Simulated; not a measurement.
# RhB2, a composed functional: a self-consistent calculation at fixed positions

Program: an electronic-structure code (development build), plane waves with its own PAW datasets. The cell is a known structure type with other elements put in, at an estimated volume. It was generated, and needn't be a real material.

## Input

Lengths are in Å, energies in eV and positions fractional. Keys for the starting density, mixing and convergence are left out.

```yaml
crystal:
  lattice:
    - [2.65610608, 0.0, 0.0]
    - [-1.32805254, 2.30025644, 0.0]
    - [0.0, 0.0, 3.63959171]
  atoms:
    - { symbol: Rh, position: [0.0, 0.0, 0.0] }
    - { symbol: B, position: [0.33333, 0.66667, 0.25] }
    - { symbol: B, position: [0.66667, 0.33333, 0.75] }
kpoints:
  mp_grid: { grid: [8, 8, 5], shift: [0.0, 0.0, 0.0] }
magnetization:
  spin_polarized: false
scf:
  occupations: { method: fermi_dirac }
  lower_state_search: "off"
hamiltonian:
  pseudopotentials: { kind: paw }
  xc: { exchange: b88, correlation: vwn5 }
basis:
  ecutwfc: 420
```

## Result

- Free energy: -6780.0719 eV per cell, -2260.0240 eV per atom (its zero depends on the PAW datasets)
- Energy extrapolated to zero smearing: -6780.0524 eV per cell
- Valence electrons: 23
- k-points at the start of the run: 40
- Spin: not polarised

Electrons near each atom are the smooth valence density's integral over a sphere (radii in Å: Rh 1.40, B 1.15). The spheres may overlap, only waves up to 11 Å⁻¹ are summed, and the values aren't ionic charges.

| Atom | Electrons |
|---|---|
| Rh 1 | 18.96 |
| B 2 | 4.39 |
| B 3 | 4.39 |

Long-wave Fourier components of the smooth valence density, as its integral over the cell times exp(-iG·r), in electrons:

| h k l | d, Å | Re | Im |
|---|---|---|---|
| 0 0 1 | 3.640 | 12.3 | 0.00 |
| 0 1 0 | 2.300 | 7.39 | 0.00 |
| 1 0 0 | 2.300 | 7.39 | 0.00 |
| 1 -1 0 | 2.300 | 7.39 | 0.00 |
| 0 1 1 | 1.944 | 7.24 | 0.00 |
| 0 1 -1 | 1.944 | 5.51 | 0.00 |
| 1 0 1 | 1.944 | 5.51 | 0.00 |
| 1 0 -1 | 1.944 | 7.24 | 0.00 |
| 1 -1 1 | 1.944 | 7.24 | 0.00 |
| 1 -1 -1 | 1.944 | 5.51 | 0.00 |
| 0 0 2 | 1.820 | 4.91 | 0.00 |
| 0 1 2 | 1.427 | 3.51 | 0.00 |
| 0 1 -2 | 1.427 | 3.26 | 0.00 |
| 1 0 2 | 1.427 | 3.26 | 0.00 |

This state isn't known to be the ground state.
